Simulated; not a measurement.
# La2RuO4, a composed functional: a self-consistent calculation at fixed positions

Program: an electronic-structure code (development build), plane waves with its own PAW datasets. The cell is a known structure type with other elements put in, at an estimated volume. It was generated, and needn't be a real material.

## Input

Lengths are in Å, energies in eV and positions fractional. Keys for the starting density, mixing and convergence are left out.

```yaml
crystal:
  lattice:
    - [0.0, 3.87907255, 0.0]
    - [3.87907255, 0.0, 0.0]
    - [1.93953627, 1.93953627, -6.36424469]
  atoms:
    - { symbol: La, position: [0.3538, 0.3538, 0.2924] }
    - { symbol: La, position: [0.6462, 0.6462, 0.7076] }
    - { symbol: Ru, position: [0.0, 0.0, 0.0] }
    - { symbol: O, position: [0.5, 0.0, 0.0] }
    - { symbol: O, position: [0.0, 0.5, 0.0] }
    - { symbol: O, position: [0.163, 0.163, 0.674] }
    - { symbol: O, position: [0.837, 0.837, 0.326] }
kpoints:
  mp_grid: { grid: [5, 5, 3], shift: [0.0, 0.0, 0.5] }
magnetization:
  spin_polarized: false
scf:
  occupations: { method: methfessel_paxton, width: 0.1893 }
  lower_state_search: "off"
hamiltonian:
  pseudopotentials: { kind: paw }
  xc: { exchange: { pbe: 0.67, slater: 0.33 }, correlation: pbe }
basis:
  ecutwfc: 420
```

## Result

- Free energy: -20415.1553 eV per cell, -2916.4508 eV per atom (its zero depends on the PAW datasets)
- Energy extrapolated to zero smearing: -20415.1593 eV per cell
- Valence electrons: 62
- k-points at the start of the run: 24
- Spin: not polarised

Electrons near each atom are the smooth valence density's integral over a sphere (radii in Å: La 1.40, Ru 1.40, O 0.95). The spheres may overlap, only waves up to 11 Å⁻¹ are summed, and the values aren't ionic charges.

| Atom | Electrons |
|---|---|
| La 1 | 8.22 |
| La 2 | 8.22 |
| Ru 3 | 16.11 |
| O 4 | 5.78 |
| O 5 | 5.78 |
| O 6 | 5.61 |
| O 7 | 5.61 |

Long-wave Fourier components of the smooth valence density, as its integral over the cell times exp(-iG·r), in electrons:

| h k l | d, Å | Re | Im |
|---|---|---|---|
| 0 0 1 | 6.364 | 15.8 | 0.00 |
| 0 1 0 | 3.711 | 9.80 | 0.00 |
| 0 1 1 | 3.711 | 9.80 | 0.00 |
| 1 0 0 | 3.711 | 9.80 | 0.00 |
| 1 0 1 | 3.711 | 9.80 | 0.00 |
| 0 0 2 | 3.182 | 6.31 | 0.00 |
| 0 1 -1 | 2.863 | 7.39 | 0.00 |
| 1 0 -1 | 2.863 | 7.39 | 0.00 |
| 0 1 2 | 2.863 | 7.39 | 0.00 |
| 1 0 2 | 2.863 | 7.39 | 0.00 |
| 1 1 1 | 2.743 | 15.6 | 0.00 |
| 1 -1 0 | 2.743 | 15.6 | 0.00 |
| 1 1 0 | 2.519 | -4.95 | 0.00 |
| 1 1 2 | 2.519 | -4.95 | 0.00 |

This state isn't known to be the ground state.
